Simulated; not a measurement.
# Mg2Bi2Ca, PBE: a self-consistent calculation at fixed positions

Program: an electronic-structure code (development build), plane waves with its own PAW datasets. The cell is strained, with displaced atoms. It was generated, and needn't be a real material.

## Input

Lengths are in Å, energies in eV and positions fractional. Keys for the starting density, mixing and convergence are left out.

```yaml
crystal:
  lattice:
    - [2.416473, 4.175548, -0.015101]
    - [-2.399831, 4.16594, 0.048973]
    - [-0.104035, 0.031753, 7.684928]
  atoms:
    - { symbol: Mg, position: [0.331395, 0.26604, 0.605568] }
    - { symbol: Mg, position: [0.689011, 0.696306, 0.340919] }
    - { symbol: Bi, position: [0.356864, 0.341004, 0.24856] }
    - { symbol: Bi, position: [0.685465, 0.672723, 0.764762] }
    - { symbol: Ca, position: [0.007155, 0.053199, 0.986476] }
kpoints:
  mp_grid: { grid: [4, 4, 3], shift: [0.5, 0.5, 0.5] }
magnetization:
  spin_polarized: false
scf:
  occupations: { method: fermi_dirac }
  lower_state_search: "off"
hamiltonian:
  pseudopotentials: { kind: paw }
  xc: pbe
basis:
  ecutwfc: 420
```

## Result

- Free energy: -30459.8935 eV per cell, -6091.9787 eV per atom (its zero depends on the PAW datasets)
- Energy extrapolated to zero smearing: -30459.8924 eV per cell
- Valence electrons: 60
- k-points at the start of the run: 24
- Spin: not polarised

Electrons near each atom are the smooth valence density's integral over a sphere (radii in Å: Mg 1.40, Bi 1.40, Ca 1.40). The spheres may overlap, only waves up to 11 Å⁻¹ are summed, and the values aren't ionic charges.

| Atom | Electrons |
|---|---|
| Mg 1 | 8.90 |
| Mg 2 | 8.87 |
| Bi 3 | 13.07 |
| Bi 4 | 13.02 |
| Ca 5 | 8.37 |

Long-wave Fourier components of the smooth valence density, as its integral over the cell times exp(-iG·r), in electrons:

| h k l | d, Å | Re | Im |
|---|---|---|---|
| 0 0 1 | 7.683 | -2.13 | -1.34 |
| 1 0 0 | 4.178 | -10.7 | 1.58 |
| 1 1 0 | 4.171 | -16.2 | -1.46 |
| 0 1 0 | 4.163 | -7.54 | -2.24 |
| 0 0 2 | 3.841 | -14.6 | 2.35 |
| 0 1 1 | 3.703 | 1.84 | 3.61 |
| 1 0 -1 | 3.700 | 16.9 | -0.99 |
| 1 1 1 | 3.678 | 23.3 | -5.16 |
| 1 1 -1 | 3.653 | 3.64 | -2.33 |
| 1 0 1 | 3.641 | 4.29 | 4.74 |
| 0 1 -1 | 3.619 | 13.0 | -2.21 |
| 0 1 2 | 2.862 | -0.35 | -7.48 |
| 1 0 -2 | 2.855 | 26.0 | -6.61 |
| 1 1 2 | 2.837 | 22.1 | 0.37 |

This state isn't known to be the ground state.
